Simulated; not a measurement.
# B2La5N6, a composed functional: a self-consistent calculation at fixed positions

Program: an electronic-structure code (development build), plane waves with its own PAW datasets. The cell is strained, with displaced atoms. It was generated, and needn't be a real material.

## Input

Lengths are in Å, energies in eV and positions fractional. Keys for the starting density, mixing and convergence are left out.

```yaml
crystal:
  lattice:
    - [0.000574, 3.674503, 0.001138]
    - [6.342061, -1.836271, 0.012098]
    - [2.512219, -0.002307, -8.828886]
  atoms:
    - { symbol: B, position: [0.940833, 0.89037, 0.582256] }
    - { symbol: B, position: [0.051957, 0.124073, 0.41367] }
    - { symbol: La, position: [0.367565, 0.758627, 0.372612] }
    - { symbol: La, position: [0.625188, 0.253434, 0.616769] }
    - { symbol: La, position: [0.317632, 0.624607, 0.816618] }
    - { symbol: La, position: [0.689225, 0.378904, 0.181968] }
    - { symbol: "N", position: [0.019598, 0.054238, 0.260834] }
    - { symbol: "N", position: [0.976473, 0.958047, 0.736694] }
    - { symbol: "N", position: [0.344087, 0.684877, 0.079622] }
    - { symbol: "N", position: [0.665258, 0.316067, 0.923848] }
    - { symbol: La, position: [0.000332, 8.5e-05, 0.000302] }
    - { symbol: "N", position: [0.171008, 0.344133, 0.413535] }
    - { symbol: "N", position: [0.827571, 0.65208, 0.58499] }
kpoints:
  mp_grid: { grid: [5, 3, 2], shift: [0.0, 0.5, 0.0] }
magnetization:
  spin_polarized: false
scf:
  occupations: { method: fermi_dirac }
  lower_state_search: "off"
hamiltonian:
  pseudopotentials: { kind: paw }
  xc: { exchange: r2scan, correlation: pbesol }
basis:
  ecutwfc: 500
```

## Result

- Free energy: -34024.6720 eV per cell, -2617.2825 eV per atom (its zero depends on the PAW datasets)
- Energy extrapolated to zero smearing: -34024.6548 eV per cell
- Valence electrons: 91
- k-points at the start of the run: 16
- Spin: not polarised

Electrons near each atom are the smooth valence density's integral over a sphere (radii in Å: B 1.15, La 1.40, N 1.02). The spheres may overlap, only waves up to 11 Å⁻¹ are summed, and the values aren't ionic charges.

| Atom | Electrons |
|---|---|
| B 1 | 3.63 |
| B 2 | 3.96 |
| La 3 | 8.23 |
| La 4 | 8.26 |
| La 5 | 8.21 |
| La 6 | 8.24 |
| N 7 | 5.00 |
| N 8 | 4.97 |
| N 9 | 4.77 |
| N 10 | 4.76 |
| La 11 | 8.24 |
| N 12 | 5.17 |
| N 13 | 5.05 |

Long-wave Fourier components of the smooth valence density, as its integral over the cell times exp(-iG·r), in electrons:

| h k l | d, Å | Re | Im |
|---|---|---|---|
| 0 0 1 | 8.834 | -1.42 | -0.64 |
| 0 1 0 | 6.104 | 0.20 | -0.47 |
| 0 1 1 | 5.815 | -2.76 | 0.29 |
| 0 1 -1 | 4.484 | 3.49 | 0.59 |
| 0 0 2 | 4.417 | 1.00 | -0.24 |
| 0 1 2 | 4.154 | -2.23 | -0.30 |
| 1 0 0 | 3.519 | 4.46 | 0.23 |
| 1 -1 0 | 3.518 | 3.89 | 0.29 |
| 1 -1 -1 | 3.361 | -6.32 | -0.14 |
| 1 0 1 | 3.360 | -6.86 | -0.06 |
| 0 1 -2 | 3.190 | -0.45 | -0.82 |
| 1 0 -1 | 3.185 | 2.96 | 0.16 |
| 1 -1 1 | 3.183 | 3.11 | 0.76 |
| 0 2 1 | 3.162 | 11.4 | 0.31 |

This state isn't known to be the ground state.
